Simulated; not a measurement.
# BeNi, r2SCAN: a self-consistent calculation at fixed positions

Program: an electronic-structure code (development build), plane waves with its own PAW datasets. The cell is a known structure type with other elements put in, at an estimated volume. It was generated, and needn't be a real material.

## Input

Lengths are in Å, energies in eV and positions fractional. Keys for the starting density, mixing and convergence are left out.

```yaml
crystal:
  lattice:
    - [2.669192, 0.0, 0.0]
    - [0.0, 2.669192, 0.0]
    - [0.0, 0.0, 2.669192]
  atoms:
    - { symbol: Be, position: [0.0, 0.0, 0.0] }
    - { symbol: Ni, position: [0.5, 0.5, 0.5] }
kpoints:
  mp_grid: { grid: [7, 7, 7], shift: [0.0, 0.0, 0.0] }
magnetization:
  spin_polarized: false
scf:
  occupations: { method: fermi_dirac }
  lower_state_search: "off"
hamiltonian:
  pseudopotentials: { kind: paw }
  xc: r2scan
basis:
  ecutwfc: 500
```

## Result

- Free energy: -5939.4807 eV per cell, -2969.7403 eV per atom (its zero depends on the PAW datasets)
- Energy extrapolated to zero smearing: -5939.4651 eV per cell
- Valence electrons: 20
- k-points at the start of the run: 20
- Spin: not polarised

Electrons near each atom are the smooth valence density's integral over a sphere (radii in Å: Be 1.31, Ni 1.38). The spheres may overlap, only waves up to 11 Å⁻¹ are summed, and the values aren't ionic charges.

| Atom | Electrons |
|---|---|
| Be 1 | 2.23 |
| Ni 2 | 18.01 |

Long-wave Fourier components of the smooth valence density, as its integral over the cell times exp(-iG·r), in electrons:

| h k l | d, Å | Re | Im |
|---|---|---|---|
| 0 0 1 | 2.669 | -12.4 | 0.00 |
| 0 1 0 | 2.669 | -12.4 | 0.00 |
| 1 0 0 | 2.669 | -12.4 | 0.00 |
| 0 1 1 | 1.887 | 9.92 | 0.00 |
| 0 1 -1 | 1.887 | 9.92 | 0.00 |
| 1 0 1 | 1.887 | 9.92 | 0.00 |
| 1 0 -1 | 1.887 | 9.92 | 0.00 |
| 1 1 0 | 1.887 | 9.92 | 0.00 |
| 1 -1 0 | 1.887 | 9.92 | 0.00 |
| 1 1 1 | 1.541 | -8.17 | 0.00 |
| 1 1 -1 | 1.541 | -8.17 | 0.00 |
| 1 -1 1 | 1.541 | -8.17 | 0.00 |
| 1 -1 -1 | 1.541 | -8.17 | 0.00 |
| 0 0 2 | 1.335 | 6.63 | 0.00 |

This state isn't known to be the ground state.
